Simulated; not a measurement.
# Cu2BeHo, r2SCAN: a self-consistent calculation at fixed positions

Program: an electronic-structure code (development build), plane waves with its own PAW datasets. The cell is a known structure type with other elements put in, then strained and with its atoms displaced. It was generated, and needn't be a real material.

## Input

Lengths are in Å, energies in eV and positions fractional. Keys for the starting density, mixing and convergence are left out.

```yaml
crystal:
  lattice:
    - [0.011885, 3.107985, 3.110528]
    - [3.098686, 0.008773, 3.11364]
    - [3.098721, 3.111131, 0.008739]
  atoms:
    - { symbol: Cu, position: [0.250056, 0.229482, 0.280815] }
    - { symbol: Cu, position: [0.743209, 0.779369, 0.757658] }
    - { symbol: Be, position: [0.955747, 0.014541, 0.03125] }
    - { symbol: Ho, position: [0.475552, 0.486184, 0.494671] }
kpoints:
  mp_grid: { grid: [5, 5, 5], shift: [0.5, 0.0, 0.0] }
magnetization:
  spin_polarized: true
scf:
  occupations: { method: fermi_dirac }
hamiltonian:
  pseudopotentials: { kind: paw }
  xc: r2scan
basis:
  ecutwfc: 500
```

## Result

- Free energy: -24687.3862 eV per cell, -6171.8465 eV per atom (its zero depends on the PAW datasets)
- Energy extrapolated to zero smearing: -24687.3420 eV per cell
- Valence electrons: 61
- k-points at the start of the run: 63
- Spin: collinear
- Total spin moment of the cell: about 4.2 μB

Electrons near each atom are the smooth valence density's integral over a sphere (radii in Å: Cu 1.40, Be 1.31, Ho 1.40). The spheres may overlap, only waves up to 11 Å⁻¹ are summed, and the values aren't ionic charges. The spin moments are the program's own, from other spheres that don't overlap.

| Atom | Electrons | Spin moment, μB |
|---|---|---|
| Cu 1 | 18.71 | 0.02 |
| Cu 2 | 18.72 | 0.02 |
| Be 3 | 1.61 | 0.01 |
| Ho 4 | 19.06 | 3.98 |

Long-wave Fourier components of the smooth valence density, as its integral over the cell times exp(-iG·r), in electrons:

| h k l | d, Å | Re | Im |
|---|---|---|---|
| 1 1 1 | 3.593 | -15.6 | -3.83 |
| 0 0 1 | 3.580 | -16.4 | -0.40 |
| 0 1 0 | 3.579 | -9.19 | -1.52 |
| 1 0 0 | 3.575 | -14.7 | -2.07 |
| 1 1 0 | 3.108 | -15.4 | 3.60 |
| 1 0 1 | 3.105 | -15.3 | 5.56 |
| 0 1 1 | 3.093 | -15.0 | 5.83 |
| 2 1 1 | 2.199 | 33.6 | 1.68 |
| 1 2 1 | 2.196 | 33.1 | -0.09 |
| 1 1 2 | 2.196 | 33.4 | -2.91 |
| 0 1 -1 | 2.195 | 33.9 | 2.76 |
| 1 0 -1 | 2.188 | 34.2 | 4.69 |
| 1 -1 0 | 2.187 | 34.1 | 1.88 |
| 2 2 1 | 1.877 | -3.28 | -4.76 |

This state isn't known to be the ground state. An open f shell has many self-consistent states, and a run often ends in a higher one.
